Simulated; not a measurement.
# Mn2Cr4O8, a composed functional: a self-consistent calculation at fixed positions

Program: an electronic-structure code (development build), plane waves with its own PAW datasets. The cell is a known structure type with other elements put in, at an estimated volume. It was generated, and needn't be a real material.

## Input

Lengths are in Å, energies in eV and positions fractional. Keys for the starting density, mixing and convergence are left out.

```yaml
crystal:
  lattice:
    - [0.0, 3.98761479, 3.98761479]
    - [3.98761479, 0.0, 3.98761479]
    - [3.98761479, 3.98761479, 0.0]
  atoms:
    - { symbol: Mn, position: [0.125, 0.125, 0.125] }
    - { symbol: Mn, position: [0.875, 0.875, 0.875] }
    - { symbol: Cr, position: [0.5, 0.5, 0.5] }
    - { symbol: Cr, position: [0.0, 0.5, 0.5] }
    - { symbol: Cr, position: [0.5, 0.5, 0.0] }
    - { symbol: Cr, position: [0.5, 0.0, 0.5] }
    - { symbol: O, position: [0.2643, 0.2643, 0.2643] }
    - { symbol: O, position: [0.2929, 0.7357, 0.7357] }
    - { symbol: O, position: [0.2643, 0.2643, 0.7071] }
    - { symbol: O, position: [0.7357, 0.2929, 0.7357] }
    - { symbol: O, position: [0.7071, 0.2643, 0.2643] }
    - { symbol: O, position: [0.7357, 0.7357, 0.7357] }
    - { symbol: O, position: [0.2643, 0.7071, 0.2643] }
    - { symbol: O, position: [0.7357, 0.7357, 0.2929] }
kpoints:
  mp_grid: { grid: [4, 4, 4], shift: [0.0, 0.0, 0.0] }
magnetization:
  spin_polarized: false
scf:
  occupations: { method: cold, width: 0.165 }
  lower_state_search: "off"
hamiltonian:
  pseudopotentials: { kind: paw }
  xc:
    exchange: { pbe: { weight: 1.0, kappa: 0.724, mu: 0.2424 } }
    correlation: { pbe: { weight: 1.0, beta: 0.073 } }
basis:
  ecutwfc: 420
```

## Result

- Free energy: -25884.0640 eV per cell, -1848.8617 eV per atom (its zero depends on the PAW datasets)
- Energy extrapolated to zero smearing: -25884.0648 eV per cell
- Valence electrons: 134
- k-points at the start of the run: 8
- Spin: not polarised

Electrons near each atom are the smooth valence density's integral over a sphere (radii in Å: Mn 1.40, Cr 1.40, O 0.95). The spheres may overlap, only waves up to 11 Å⁻¹ are summed, and the values aren't ionic charges.

| Atom | Electrons |
|---|---|
| Mn 1 | 15.16 |
| Mn 2 | 15.16 |
| Cr 3 | 15.24 |
| Cr 4 | 15.24 |
| Cr 5 | 15.24 |
| Cr 6 | 15.24 |
| O 7 | 5.87 |
| O 8 | 5.87 |
| O 9 | 5.87 |
| O 10 | 5.87 |
| O 11 | 5.87 |
| O 12 | 5.87 |
| O 13 | 5.87 |
| O 14 | 5.87 |

Long-wave Fourier components of the smooth valence density, as its integral over the cell times exp(-iG·r), in electrons:

| h k l | d, Å | Re | Im |
|---|---|---|---|
| 1 1 1 | 4.604 | 10.9 | 0.00 |
| 0 0 1 | 4.604 | -10.9 | 0.00 |
| 0 1 0 | 4.604 | -10.9 | 0.00 |
| 1 0 0 | 4.604 | -10.9 | 0.00 |
| 1 1 2 | 2.820 | -21.1 | 0.00 |
| 1 2 1 | 2.820 | -21.1 | 0.00 |
| 1 -1 0 | 2.820 | 21.1 | 0.00 |
| 2 1 1 | 2.820 | -21.1 | 0.00 |
| 0 1 -1 | 2.820 | 21.1 | 0.00 |
| 1 0 -1 | 2.820 | 21.1 | 0.00 |
| 0 1 2 | 2.405 | -27.2 | 0.00 |
| 0 2 1 | 2.405 | -27.2 | 0.00 |
| 1 0 2 | 2.405 | -27.2 | 0.00 |
| 1 2 2 | 2.405 | -27.2 | 0.00 |

This state isn't known to be the ground state.
